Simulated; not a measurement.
# MgPdC3, a composed functional: a self-consistent calculation at fixed positions

Program: an electronic-structure code (development build), plane waves with its own PAW datasets. The cell is a crystal's, with a point defect. It was generated, and needn't be a real material.

## Input

Lengths are in Å, energies in eV and positions fractional. Keys for the starting density, mixing and convergence are left out.

```yaml
crystal:
  lattice:
    - [2.332044, 2.278171, 0.003833]
    - [2.331042, -2.277141, 0.024367]
    - [-1.212633, 0.020855, -4.697148]
  atoms:
    - { symbol: Mg, position: [0.801515, 0.799915, 0.191777] }
    - { symbol: Pd, position: [0.205606, 0.175791, 0.803883] }
    - { symbol: C, position: [0.289617, 0.296713, 0.266532] }
    - { symbol: C, position: [0.707506, 0.686566, 0.741095] }
    - { symbol: C, position: [0.507138, 0.481297, 0.507845] }
kpoints:
  mp_grid: { grid: [6, 6, 4], shift: [0.5, 0.5, 0.0] }
magnetization:
  spin_polarized: false
scf:
  occupations: { method: cold, width: 0.2878 }
  lower_state_search: "off"
hamiltonian:
  pseudopotentials: { kind: paw }
  xc: { exchange: r2scan, correlation: pbesol }
basis:
  ecutwfc: 500
```

## Result

- Free energy: -9676.9383 eV per cell, -1935.3877 eV per atom (its zero depends on the PAW datasets)
- Energy extrapolated to zero smearing: -9676.9360 eV per cell
- Valence electrons: 40
- k-points at the start of the run: 72
- Spin: not polarised

Electrons near each atom are the smooth valence density's integral over a sphere (radii in Å: Mg 1.40, Pd 1.40, C 1.06). The spheres may overlap, only waves up to 11 Å⁻¹ are summed, and the values aren't ionic charges.

| Atom | Electrons |
|---|---|
| Mg 1 | 9.36 |
| Pd 2 | 17.49 |
| C 3 | 4.38 |
| C 4 | 4.40 |
| C 5 | 4.89 |

Long-wave Fourier components of the smooth valence density, as its integral over the cell times exp(-iG·r), in electrons:

| h k l | d, Å | Re | Im |
|---|---|---|---|
| 0 0 1 | 4.690 | 4.35 | 6.34 |
| 1 0 0 | 3.208 | 1.99 | -4.81 |
| 0 1 0 | 3.200 | 3.62 | -4.39 |
| 0 1 -1 | 2.910 | -6.58 | -3.05 |
| 1 0 -1 | 2.896 | -7.77 | -1.89 |
| 1 0 1 | 2.455 | 14.4 | -0.38 |
| 0 1 1 | 2.438 | 14.3 | 1.64 |
| 0 0 2 | 2.345 | -13.6 | 1.63 |
| 1 -1 0 | 2.278 | 19.7 | -2.11 |
| 1 1 -1 | 2.271 | -16.2 | 0.50 |
| 1 1 0 | 2.254 | -12.5 | -2.40 |
| 0 1 -2 | 2.088 | -13.2 | 0.17 |
| 1 0 -2 | 2.075 | -12.6 | 1.66 |
| 1 -1 1 | 2.056 | 4.70 | 1.54 |

This state isn't known to be the ground state.
